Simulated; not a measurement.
# F6KTl2H, a composed functional: a self-consistent calculation at fixed positions

Program: an electronic-structure code (development build), plane waves with its own PAW datasets. The cell is a known structure type with other elements put in, at an estimated volume. It was generated, and needn't be a real material.

## Input

Lengths are in Å, energies in eV and positions fractional. Keys for the starting density, mixing and convergence are left out.

```yaml
crystal:
  lattice:
    - [0.0, 4.480764, 4.480764]
    - [4.480764, 0.0, 4.480764]
    - [4.480764, 4.480764, 0.0]
  atoms:
    - { symbol: F, position: [0.773, 0.227, 0.227] }
    - { symbol: F, position: [0.227, 0.773, 0.227] }
    - { symbol: F, position: [0.227, 0.773, 0.773] }
    - { symbol: F, position: [0.773, 0.227, 0.773] }
    - { symbol: F, position: [0.227, 0.227, 0.773] }
    - { symbol: F, position: [0.773, 0.773, 0.227] }
    - { symbol: K, position: [0.5, 0.5, 0.5] }
    - { symbol: Tl, position: [0.25, 0.25, 0.25] }
    - { symbol: Tl, position: [0.75, 0.75, 0.75] }
    - { symbol: H, position: [0.0, 0.0, 0.0] }
kpoints:
  mp_grid: { grid: [4, 4, 4], shift: [0.0, 0.0, 0.0] }
magnetization:
  spin_polarized: false
scf:
  occupations: { method: cold, width: 0.0293 }
  lower_state_search: "off"
hamiltonian:
  pseudopotentials: { kind: paw }
  xc:
    exchange: { pbe: { weight: 1.0, kappa: 0.502, mu: 0.2167 } }
    correlation: lyp
basis:
  ecutwfc: 420
```

## Result

- Free energy: -29204.0069 eV per cell, -2920.4007 eV per atom (its zero depends on the PAW datasets)
- Energy extrapolated to zero smearing: -29204.0062 eV per cell
- Valence electrons: 78
- k-points at the start of the run: 8
- Spin: not polarised

Electrons near each atom are the smooth valence density's integral over a sphere (radii in Å: F 0.96, K 1.40, Tl 1.40, H 0.66). The spheres may overlap, only waves up to 11 Å⁻¹ are summed, and the values aren't ionic charges.

| Atom | Electrons |
|---|---|
| F 1 | 6.52 |
| F 2 | 6.52 |
| F 3 | 6.52 |
| F 4 | 6.52 |
| F 5 | 6.52 |
| F 6 | 6.52 |
| K 7 | 7.98 |
| Tl 8 | 10.91 |
| Tl 9 | 10.91 |
| H 10 | 0.24 |

Long-wave Fourier components of the smooth valence density, as its integral over the cell times exp(-iG·r), in electrons:

| h k l | d, Å | Re | Im |
|---|---|---|---|
| 0 0 1 | 5.174 | -0.80 | 0.00 |
| 0 1 0 | 5.174 | -0.80 | 0.00 |
| 1 0 0 | 5.174 | -0.80 | 0.00 |
| 1 1 1 | 5.174 | -0.80 | 0.00 |
| 0 1 1 | 4.481 | 1.93 | 0.00 |
| 1 0 1 | 4.481 | 1.93 | 0.00 |
| 1 1 0 | 4.481 | 1.93 | 0.00 |
| 0 1 -1 | 3.168 | 9.87 | 0.00 |
| 1 0 -1 | 3.168 | 9.87 | 0.00 |
| 1 1 2 | 3.168 | 9.87 | 0.00 |
| 1 2 1 | 3.168 | 9.87 | 0.00 |
| 1 -1 0 | 3.168 | 9.87 | 0.00 |
| 2 1 1 | 3.168 | 9.87 | 0.00 |
| 0 1 2 | 2.702 | -5.65 | 0.00 |

This state isn't known to be the ground state.
